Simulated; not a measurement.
# Te4Bi2P, a composed functional: a self-consistent calculation at fixed positions

Program: an electronic-structure code (development build), plane waves with its own PAW datasets. The cell is a known structure type with other elements put in, at an estimated volume. It was generated, and needn't be a real material.

## Input

Lengths are in Å, energies in eV and positions fractional. Keys for the starting density, mixing and convergence are left out.

```yaml
crystal:
  lattice:
    - [4.243523, 0.0, 0.0]
    - [-2.121762, 3.675, 0.0]
    - [-2.121762, 1.225, 12.955308]
  atoms:
    - { symbol: Te, position: [0.289, 0.711, 0.867] }
    - { symbol: Te, position: [0.711, 0.289, 0.133] }
    - { symbol: Bi, position: [0.425, 0.575, 0.275] }
    - { symbol: Bi, position: [0.575, 0.425, 0.725] }
    - { symbol: P, position: [0.0, 0.0, 0.0] }
    - { symbol: Te, position: [0.136, 0.864, 0.408] }
    - { symbol: Te, position: [0.864, 0.136, 0.592] }
kpoints:
  mp_grid: { grid: [5, 5, 2], shift: [0.5, 0.5, 0.5] }
magnetization:
  spin_polarized: false
scf:
  occupations: { method: fermi_dirac }
  lower_state_search: "off"
hamiltonian:
  pseudopotentials: { kind: paw }
  xc: { exchange: { slater: 0.77, b88: 0.23 }, correlation: pbe }
basis:
  ecutwfc: 420
```

## Result

- Free energy: -52192.0344 eV per cell, -7456.0049 eV per atom (its zero depends on the PAW datasets)
- Energy extrapolated to zero smearing: -52191.9718 eV per cell
- Valence electrons: 99
- k-points at the start of the run: 15
- Spin: not polarised

Electrons near each atom are the smooth valence density's integral over a sphere (radii in Å: Te 1.40, Bi 1.40, P 1.39). The spheres may overlap, only waves up to 11 Å⁻¹ are summed, and the values aren't ionic charges.

| Atom | Electrons |
|---|---|
| Te 1 | 14.02 |
| Te 2 | 14.02 |
| Bi 3 | 12.81 |
| Bi 4 | 12.81 |
| P 5 | 3.96 |
| Te 6 | 14.04 |
| Te 7 | 14.04 |

Long-wave Fourier components of the smooth valence density, as its integral over the cell times exp(-iG·r), in electrons:

| h k l | d, Å | Re | Im |
|---|---|---|---|
| 0 0 1 | 12.955 | -4.94 | 0.00 |
| 0 0 2 | 6.478 | -11.8 | 0.00 |
| 0 0 3 | 4.318 | -2.82 | 0.00 |
| 0 1 0 | 3.659 | -5.39 | 0.00 |
| 1 0 0 | 3.659 | -5.39 | 0.00 |
| 1 -1 -1 | 3.659 | -5.39 | 0.00 |
| 0 1 1 | 3.611 | -8.67 | 0.00 |
| 1 0 -1 | 3.611 | -8.67 | 0.00 |
| 1 -1 0 | 3.611 | -8.68 | 0.00 |
| 0 1 -1 | 3.437 | -11.8 | 0.00 |
| 1 0 1 | 3.437 | -11.8 | 0.00 |
| 1 -1 -2 | 3.437 | -11.8 | 0.00 |
| 0 1 2 | 3.322 | -13.4 | 0.00 |
| 1 0 -2 | 3.322 | -13.4 | 0.00 |

This state isn't known to be the ground state.
